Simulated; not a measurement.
# Cu2O5Cs2, r2SCAN: a self-consistent calculation at fixed positions

Program: an electronic-structure code (development build), plane waves with its own PAW datasets. The cell is a crystal's, with a point defect. It was generated, and needn't be a real material.

## Input

Lengths are in Å, energies in eV and positions fractional. Keys for the starting density, mixing and convergence are left out.

```yaml
crystal:
  lattice:
    - [5.207058, 0.000385, -0.001204]
    - [2.603079, -6.08306, -0.001747]
    - [0.001253, -0.00102, -5.41649]
  atoms:
    - { symbol: Cu, position: [0.943722, 0.028277, 0.748478], spin: 1.0 }
    - { symbol: Cu, position: [0.983983, 0.011845, 0.23063], spin: 1.0 }
    - { symbol: O, position: [0.063548, 0.791967, 0.006487] }
    - { symbol: O, position: [0.889903, 0.180504, 0.520229] }
    - { symbol: O, position: [0.856138, 0.213592, 0.941137] }
    - { symbol: O, position: [0.113624, 0.81151, 0.525851] }
    - { symbol: Cs, position: [0.280272, 0.380579, 0.765725] }
    - { symbol: Cs, position: [0.644235, 0.626263, 0.252251] }
    - { symbol: O, position: [0.377254, 0.762646, 0.67732] }
kpoints:
  mp_grid: { grid: [4, 3, 4], shift: [0.5, 0.5, 0.5] }
magnetization:
  spin_polarized: true
  magnetic_field: 42.49
scf:
  occupations: { method: cold, width: 0.0116 }
hamiltonian:
  pseudopotentials: { kind: paw }
  xc: r2scan
basis:
  ecutwfc: 500
```

## Result

- Free energy: -27468.7230 eV per cell, -3052.0803 eV per atom (its zero depends on the PAW datasets)
- Energy extrapolated to zero smearing: -27468.7230 eV per cell
- Valence electrons: 86
- k-points at the start of the run: 24
- Spin: collinear
- Total spin moment of the cell: about 0.0 μB

Electrons near each atom are the smooth valence density's integral over a sphere (radii in Å: Cu 1.40, O 0.95, Cs 1.40). The spheres may overlap, only waves up to 11 Å⁻¹ are summed, and the values aren't ionic charges. The spin moments are the program's own, from other spheres that don't overlap.

| Atom | Electrons | Spin moment, μB |
|---|---|---|
| Cu 1 | 21.74 | 0.01 |
| Cu 2 | 19.27 | 0.19 |
| O 3 | 5.62 | -0.08 |
| O 4 | 5.91 | 0.03 |
| O 5 | 5.88 | 0.08 |
| O 6 | 5.67 | -0.03 |
| Cs 7 | 6.72 | 0.00 |
| Cs 8 | 6.71 | -0.01 |
| O 9 | 5.54 | -0.16 |

Long-wave Fourier components of the smooth valence density, as its integral over the cell times exp(-iG·r), in electrons:

| h k l | d, Å | Re | Im |
|---|---|---|---|
| 0 1 0 | 6.083 | 32.8 | 1.42 |
| 0 0 1 | 5.417 | -0.07 | 8.50 |
| 1 0 0 | 4.787 | 40.6 | 4.87 |
| 1 1 0 | 4.787 | 50.9 | 0.44 |
| 0 1 1 | 4.046 | 5.41 | -1.24 |
| 0 1 -1 | 4.045 | -5.94 | -3.29 |
| 1 1 1 | 3.588 | -6.80 | 7.62 |
| 1 0 1 | 3.588 | 8.39 | 2.46 |
| 1 0 -1 | 3.587 | -1.75 | 3.13 |
| 1 1 -1 | 3.586 | 4.32 | 0.40 |
| 1 -1 0 | 3.200 | 23.7 | 13.9 |
| 1 2 0 | 3.199 | 34.9 | 1.98 |
| 0 2 0 | 3.042 | 9.49 | -6.68 |
| 1 2 1 | 2.755 | -1.79 | 1.70 |

This state isn't known to be the ground state.
